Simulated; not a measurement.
# Ba3I2Cl2O5, r2SCAN: a self-consistent calculation at fixed positions

Program: an electronic-structure code (development build), plane waves with its own PAW datasets. The cell is a known structure type with other elements put in, then strained and with its atoms displaced. It was generated, and needn't be a real material.

## Input

Lengths are in Å, energies in eV and positions fractional. Keys for the starting density, mixing and convergence are left out.

```yaml
crystal:
  lattice:
    - [0.031582, 4.333691, -0.006149]
    - [4.340664, 0.031582, -0.048143]
    - [2.327788, 2.200729, -12.664834]
  atoms:
    - { symbol: Ba, position: [0.502602, 0.498699, 0.999417] }
    - { symbol: Ba, position: [0.324959, 0.333885, 0.322203] }
    - { symbol: Ba, position: [0.683347, 0.655023, 0.672249] }
    - { symbol: I, position: [0.080104, 0.079587, 0.841044] }
    - { symbol: I, position: [0.907415, 0.9142, 0.161663] }
    - { symbol: Cl, position: [0.198587, 0.205054, 0.591399] }
    - { symbol: Cl, position: [0.81429, 0.785457, 0.410604] }
    - { symbol: O, position: [0.599049, 0.096818, 0.813925] }
    - { symbol: O, position: [0.08875, 0.583213, 0.809654] }
    - { symbol: O, position: [0.402562, 0.894727, 0.188683] }
    - { symbol: O, position: [0.902745, 0.407449, 0.190022] }
    - { symbol: O, position: [0.996862, 0.997567, 0.998226] }
kpoints:
  mp_grid: { grid: [4, 4, 2], shift: [0.0, 0.5, 0.0] }
magnetization:
  spin_polarized: false
scf:
  occupations: { method: fermi_dirac }
  lower_state_search: "off"
hamiltonian:
  pseudopotentials: { kind: paw }
  xc: r2scan
basis:
  ecutwfc: 500
```

## Result

- Free energy: -37963.9425 eV per cell, -3163.6619 eV per atom (its zero depends on the PAW datasets)
- Energy extrapolated to zero smearing: -37963.9190 eV per cell
- Valence electrons: 108
- k-points at the start of the run: 16
- Spin: not polarised

Electrons near each atom are the smooth valence density's integral over a sphere (radii in Å: Ba 1.40, I 1.40, Cl 1.28, O 0.95). The spheres may overlap, only waves up to 11 Å⁻¹ are summed, and the values aren't ionic charges.

| Atom | Electrons |
|---|---|
| Ba 1 | 7.29 |
| Ba 2 | 7.36 |
| Ba 3 | 7.35 |
| I 4 | 15.34 |
| I 5 | 15.30 |
| Cl 6 | 6.26 |
| Cl 7 | 6.26 |
| O 8 | 5.63 |
| O 9 | 5.64 |
| O 10 | 5.64 |
| O 11 | 5.65 |
| O 12 | 5.72 |

Long-wave Fourier components of the smooth valence density, as its integral over the cell times exp(-iG·r), in electrons:

| h k l | d, Å | Re | Im |
|---|---|---|---|
| 0 0 1 | 12.635 | 21.7 | -0.17 |
| 0 0 2 | 6.318 | -19.8 | 0.14 |
| 0 1 1 | 4.293 | 20.1 | -0.01 |
| 1 0 1 | 4.273 | 17.3 | 1.23 |
| 1 0 0 | 4.269 | 20.4 | 1.31 |
| 0 1 0 | 4.261 | 17.8 | 0.32 |
| 0 0 3 | 4.212 | -21.5 | 1.60 |
| 0 1 2 | 3.893 | 5.75 | 0.74 |
| 1 0 2 | 3.857 | 5.02 | 0.63 |
| 1 0 -1 | 3.849 | 3.15 | -0.03 |
| 0 1 -1 | 3.823 | 3.57 | -0.05 |
| 0 1 3 | 3.329 | -11.6 | 0.33 |
| 1 0 3 | 3.294 | -10.8 | -1.06 |
| 1 0 -2 | 3.285 | -12.9 | -1.00 |

This state isn't known to be the ground state.
